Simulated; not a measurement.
# Ag4Sn4, r2SCAN: a self-consistent calculation at fixed positions

Program: an electronic-structure code (development build), plane waves with its own PAW datasets. The cell is a known structure type with other elements put in, at an estimated volume. It was generated, and needn't be a real material.

## Input

Lengths are in Å, energies in eV and positions fractional. Keys for the starting density, mixing and convergence are left out.

```yaml
crystal:
  lattice:
    - [5.441489, 0.0, 0.0]
    - [0.0, 5.441489, 0.0]
    - [0.0, 0.0, 5.441489]
  atoms:
    - { symbol: Ag, position: [0.1, 0.1, 0.1] }
    - { symbol: Ag, position: [0.4, 0.9, 0.6] }
    - { symbol: Ag, position: [0.6, 0.4, 0.9] }
    - { symbol: Ag, position: [0.9, 0.6, 0.4] }
    - { symbol: Sn, position: [0.4, 0.4, 0.4] }
    - { symbol: Sn, position: [0.1, 0.6, 0.9] }
    - { symbol: Sn, position: [0.9, 0.1, 0.6] }
    - { symbol: Sn, position: [0.6, 0.9, 0.1] }
kpoints:
  mp_grid: { grid: [4, 4, 4], shift: [0.5, 0.5, 0.5] }
magnetization:
  spin_polarized: false
scf:
  occupations: { method: fermi_dirac, width: 0.0637 }
  lower_state_search: "off"
hamiltonian:
  pseudopotentials: { kind: paw }
  xc: r2scan
basis:
  ecutwfc: 500
```

## Result

- Free energy: -54568.5159 eV per cell, -6821.0645 eV per atom (its zero depends on the PAW datasets)
- Energy extrapolated to zero smearing: -54568.4981 eV per cell
- Valence electrons: 132
- k-points at the start of the run: 4
- Spin: not polarised

Electrons near each atom are the smooth valence density's integral over a sphere (radii in Å: Ag 1.40, Sn 1.40). The spheres may overlap, only waves up to 11 Å⁻¹ are summed, and the values aren't ionic charges.

| Atom | Electrons |
|---|---|
| Ag 1 | 18.13 |
| Ag 2 | 18.13 |
| Ag 3 | 18.13 |
| Ag 4 | 18.13 |
| Sn 5 | 12.29 |
| Sn 6 | 12.29 |
| Sn 7 | 12.29 |
| Sn 8 | 12.29 |

Long-wave Fourier components of the smooth valence density, as its integral over the cell times exp(-iG·r), in electrons:

| h k l | d, Å | Re | Im |
|---|---|---|---|
| 0 1 1 | 3.848 | 0.00 | -9.26 |
| 0 1 -1 | 3.848 | 0.00 | -9.26 |
| 1 0 1 | 3.848 | 0.00 | -9.26 |
| 1 0 -1 | 3.848 | 0.00 | 9.26 |
| 1 1 0 | 3.848 | 0.00 | -9.26 |
| 1 -1 0 | 3.848 | 0.00 | -9.26 |
| 1 1 1 | 3.142 | 9.73 | 17.5 |
| 1 1 -1 | 3.142 | 9.73 | -17.5 |
| 1 -1 1 | 3.142 | 9.73 | -17.5 |
| 1 -1 -1 | 3.142 | 9.73 | 17.5 |
| 0 0 2 | 2.721 | 23.7 | 0.00 |
| 0 2 0 | 2.721 | 23.7 | 0.00 |
| 2 0 0 | 2.721 | 23.7 | 0.00 |
| 0 1 2 | 2.433 | 0.00 | -52.8 |

This state isn't known to be the ground state.
